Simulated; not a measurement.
# AsSc, a composed functional: a self-consistent calculation at fixed positions

Program: an electronic-structure code (development build), plane waves with its own PAW datasets. The cell is a known structure type with other elements put in, at an estimated volume. It was generated, and needn't be a real material.

## Input

Lengths are in Å, energies in eV and positions fractional. Keys for the starting density, mixing and convergence are left out.

```yaml
crystal:
  lattice:
    - [0.0, 2.785132, 2.785132]
    - [2.785132, 0.0, 2.785132]
    - [2.785132, 2.785132, 0.0]
  atoms:
    - { symbol: As, position: [0.5, 0.5, 0.5] }
    - { symbol: Sc, position: [0.0, 0.0, 0.0] }
kpoints:
  mp_grid: { grid: [3, 3, 3], shift: [0, 0, 0] }
magnetization:
  spin_polarized: false
scf:
  occupations: { method: gaussian, width: 0.0127 }
hamiltonian:
  pseudopotentials: { kind: paw }
  xc:
    exchange: pbe
    correlation: pbe
    exx: { coeff: 0.424, omega: 0.251 }
basis:
  ecutwfc: 420
```

## Result

The hybrid ran on the mesh above. Its free energy and density were then corrected to a 6×6×6 mesh, by adding the change that a PBE run showed between the two meshes.

- Free energy: -6997.4410 eV per cell, -3498.7205 eV per atom (its zero depends on the PAW datasets)
- Valence electrons: 26
- k-points at the start of the run: 4
- Spin: not polarised

Electrons near each atom are the smooth valence density's integral over a sphere (radii in Å: As 1.40, Sc 1.40). The spheres may overlap, only waves up to 11 Å⁻¹ are summed, and the values aren't ionic charges.

| Atom | Electrons |
|---|---|
| As 1 | 14.26 |
| Sc 2 | 9.34 |

Long-wave Fourier components of the smooth valence density, as its integral over the cell times exp(-iG·r), in electrons:

| h k l | d, Å | Re | Im |
|---|---|---|---|
| 0 1 0 | 3.216 | -4.04 | 0.00 |
| 1 0 0 | 3.216 | -4.04 | 0.00 |
| 1 1 1 | 3.216 | -4.04 | 0.00 |
| 0 0 1 | 3.216 | -4.04 | 0.00 |
| 0 1 1 | 2.785 | 15.4 | 0.00 |
| 1 0 1 | 2.785 | 15.4 | 0.00 |
| 1 1 0 | 2.785 | 15.4 | 0.00 |
| 1 2 1 | 1.969 | 10.9 | 0.00 |
| 2 1 1 | 1.969 | 10.9 | 0.00 |
| 0 1 -1 | 1.969 | 10.9 | 0.00 |
| 1 0 -1 | 1.969 | 10.9 | 0.00 |
| 1 1 2 | 1.969 | 10.9 | 0.00 |
| 1 -1 0 | 1.969 | 10.9 | 0.00 |
| 0 2 1 | 1.679 | -2.75 | 0.00 |

This state isn't known to be the ground state.
